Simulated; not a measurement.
# Na4Cd8, r2SCAN: a self-consistent calculation at fixed positions

Program: an electronic-structure code (development build), plane waves with its own PAW datasets. The cell is a known structure type with other elements put in, then strained and with its atoms displaced. It was generated, and needn't be a real material.

## Input

Lengths are in Å, energies in eV and positions fractional. Keys for the starting density, mixing and convergence are left out.

```yaml
crystal:
  lattice:
    - [5.560581, -0.034719, 0.014116]
    - [-2.810358, 4.782815, 0.139928]
    - [0.023458, 0.282059, 9.510107]
  atoms:
    - { symbol: Na, position: [0.320492, 0.6668, 0.568602] }
    - { symbol: Na, position: [0.692725, 0.330764, 0.064024] }
    - { symbol: Na, position: [0.32149, 0.669777, 0.922583] }
    - { symbol: Na, position: [0.673283, 0.353741, 0.427213] }
    - { symbol: Cd, position: [0.012177, 0.005364, 0.49798] }
    - { symbol: Cd, position: [0.990097, 0.012084, 0.99372] }
    - { symbol: Cd, position: [0.170304, 0.357868, 0.273353] }
    - { symbol: Cd, position: [0.809099, 0.15042, 0.740703] }
    - { symbol: Cd, position: [0.663251, 0.826448, 0.248081] }
    - { symbol: Cd, position: [0.83072, 0.661042, 0.749028] }
    - { symbol: Cd, position: [0.179865, 0.825916, 0.239867] }
    - { symbol: Cd, position: [0.354561, 0.190335, 0.763275] }
kpoints:
  mp_grid: { grid: [4, 4, 2], shift: [0.0, 0.5, 0.0] }
magnetization:
  spin_polarized: false
scf:
  occupations: { method: fermi_dirac, width: 0.1216 }
  lower_state_search: "off"
hamiltonian:
  pseudopotentials: { kind: paw }
  xc: r2scan
basis:
  ecutwfc: 500
```

## Result

- Free energy: -72100.0596 eV per cell, -6008.3383 eV per atom (its zero depends on the PAW datasets)
- Energy extrapolated to zero smearing: -72099.9494 eV per cell
- Valence electrons: 196
- k-points at the start of the run: 16
- Spin: not polarised

Electrons near each atom are the smooth valence density's integral over a sphere (radii in Å: Na 1.40, Cd 1.40). The spheres may overlap, only waves up to 11 Å⁻¹ are summed, and the values aren't ionic charges.

| Atom | Electrons |
|---|---|
| Na 1 | 8.33 |
| Na 2 | 8.33 |
| Na 3 | 8.34 |
| Na 4 | 8.34 |
| Cd 5 | 18.88 |
| Cd 6 | 18.86 |
| Cd 7 | 18.97 |
| Cd 8 | 18.93 |
| Cd 9 | 18.93 |
| Cd 10 | 18.94 |
| Cd 11 | 18.92 |
| Cd 12 | 18.95 |

Long-wave Fourier components of the smooth valence density, as its integral over the cell times exp(-iG·r), in electrons:

| h k l | d, Å | Re | Im |
|---|---|---|---|
| 0 0 1 | 9.497 | -1.01 | 1.11 |
| 1 -1 0 | 4.828 | 29.0 | 2.90 |
| 1 0 0 | 4.774 | 31.1 | 1.38 |
| 0 1 0 | 4.759 | 29.6 | 0.46 |
| 0 0 2 | 4.748 | -46.7 | 5.79 |
| 0 1 1 | 4.362 | 22.9 | 3.48 |
| 1 -1 -1 | 4.349 | -21.6 | -3.72 |
| 1 0 1 | 4.327 | -21.0 | 0.01 |
| 1 -1 1 | 4.260 | 17.4 | 1.41 |
| 1 0 -1 | 4.207 | 18.2 | 4.37 |
| 0 1 -1 | 4.155 | -16.5 | -1.63 |
| 0 1 2 | 3.468 | 15.5 | -7.28 |
| 1 -1 -2 | 3.430 | 9.61 | -6.93 |
| 1 0 2 | 3.428 | 19.1 | -1.85 |

This state isn't known to be the ground state.
